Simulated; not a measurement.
# Ru4Tb2Ge4, PBE: a self-consistent calculation at fixed positions

Program: an electronic-structure code (development build), plane waves with its own PAW datasets. The cell is strained, with displaced atoms. It was generated, and needn't be a real material.

## Input

Lengths are in Å, energies in eV and positions fractional. Keys for the starting density, mixing and convergence are left out.

```yaml
crystal:
  lattice:
    - [-2.138811, 6.34813, 5.078939]
    - [4.332069, 0.049949, -0.040762]
    - [2.238709, 2.181667, -5.120373]
  atoms:
    - { symbol: Ru, position: [0.379636, 0.265281, 0.874663], spin: 2.0 }
    - { symbol: Ru, position: [0.887056, 0.25827, 0.379439], spin: -2.0 }
    - { symbol: Ru, position: [0.133505, 0.757388, 0.62497], spin: 2.0 }
    - { symbol: Ru, position: [0.621734, 0.751257, 0.125594], spin: -2.0 }
    - { symbol: Tb, position: [0.00556, 0.005586, 0.00066], spin: 6.0 }
    - { symbol: Tb, position: [0.49534, 0.98827, 0.504568], spin: -6.0 }
    - { symbol: Ge, position: [0.176498, 0.377368, 0.444807] }
    - { symbol: Ge, position: [0.687623, 0.359831, 0.951748] }
    - { symbol: Ge, position: [0.31457, 0.634248, 0.043212] }
    - { symbol: Ge, position: [0.809504, 0.628184, 0.549282] }
kpoints:
  mp_grid: { grid: [3, 5, 4], shift: [0.0, 0.5, 0.0] }
magnetization:
  spin_polarized: true
scf:
  occupations: { method: cold, width: 0.04 }
hamiltonian:
  pseudopotentials: { kind: paw }
  xc: pbe
basis:
  ecutwfc: 420
```

## Result

- Free energy: -60587.9058 eV per cell, -6058.7906 eV per atom (its zero depends on the PAW datasets)
- Energy extrapolated to zero smearing: -60587.9051 eV per cell
- Valence electrons: 158
- k-points at the start of the run: 31
- Spin: collinear
- Total spin moment of the cell: about -0.1 μB

Electrons near each atom are the smooth valence density's integral over a sphere (radii in Å: Ru 1.40, Tb 1.40, Ge 1.40). The spheres may overlap, only waves up to 11 Å⁻¹ are summed, and the values aren't ionic charges. The spin moments are the program's own, from other spheres that don't overlap.

| Atom | Electrons | Spin moment, μB |
|---|---|---|
| Ru 1 | 15.27 | -0.01 |
| Ru 2 | 15.30 | 0.00 |
| Ru 3 | 15.28 | -0.01 |
| Ru 4 | 15.26 | -0.01 |
| Tb 5 | 16.63 | 5.83 |
| Tb 6 | 16.62 | -5.84 |
| Ge 7 | 13.50 | 0.00 |
| Ge 8 | 13.36 | 0.00 |
| Ge 9 | 13.44 | 0.00 |
| Ge 10 | 13.30 | 0.00 |

Long-wave Fourier components of the smooth valence density, as its integral over the cell times exp(-iG·r), in electrons:

| h k l | d, Å | Re | Im |
|---|---|---|---|
| 1 0 0 | 7.840 | 0.12 | -1.85 |
| 0 0 1 | 5.334 | -0.01 | 0.58 |
| 1 0 -1 | 5.089 | -27.4 | 1.88 |
| 1 -1 -1 | 4.012 | -1.20 | -0.13 |
| 0 1 0 | 3.958 | -3.65 | 0.61 |
| 1 0 1 | 3.946 | -2.60 | -1.54 |
| 2 0 0 | 3.920 | -1.06 | -1.31 |
| 0 1 1 | 3.843 | 0.26 | -1.25 |
| 1 -1 0 | 3.752 | -1.42 | 2.39 |
| 2 0 -1 | 3.661 | 0.81 | 1.59 |
| 2 -1 -1 | 3.350 | -0.38 | -4.86 |
| 1 1 0 | 3.350 | 1.21 | -3.35 |
| 1 1 1 | 3.074 | 23.2 | 5.14 |
| 2 -1 0 | 3.004 | 22.9 | 1.56 |

This state isn't known to be the ground state. An open f shell has many self-consistent states, and a run often ends in a higher one.
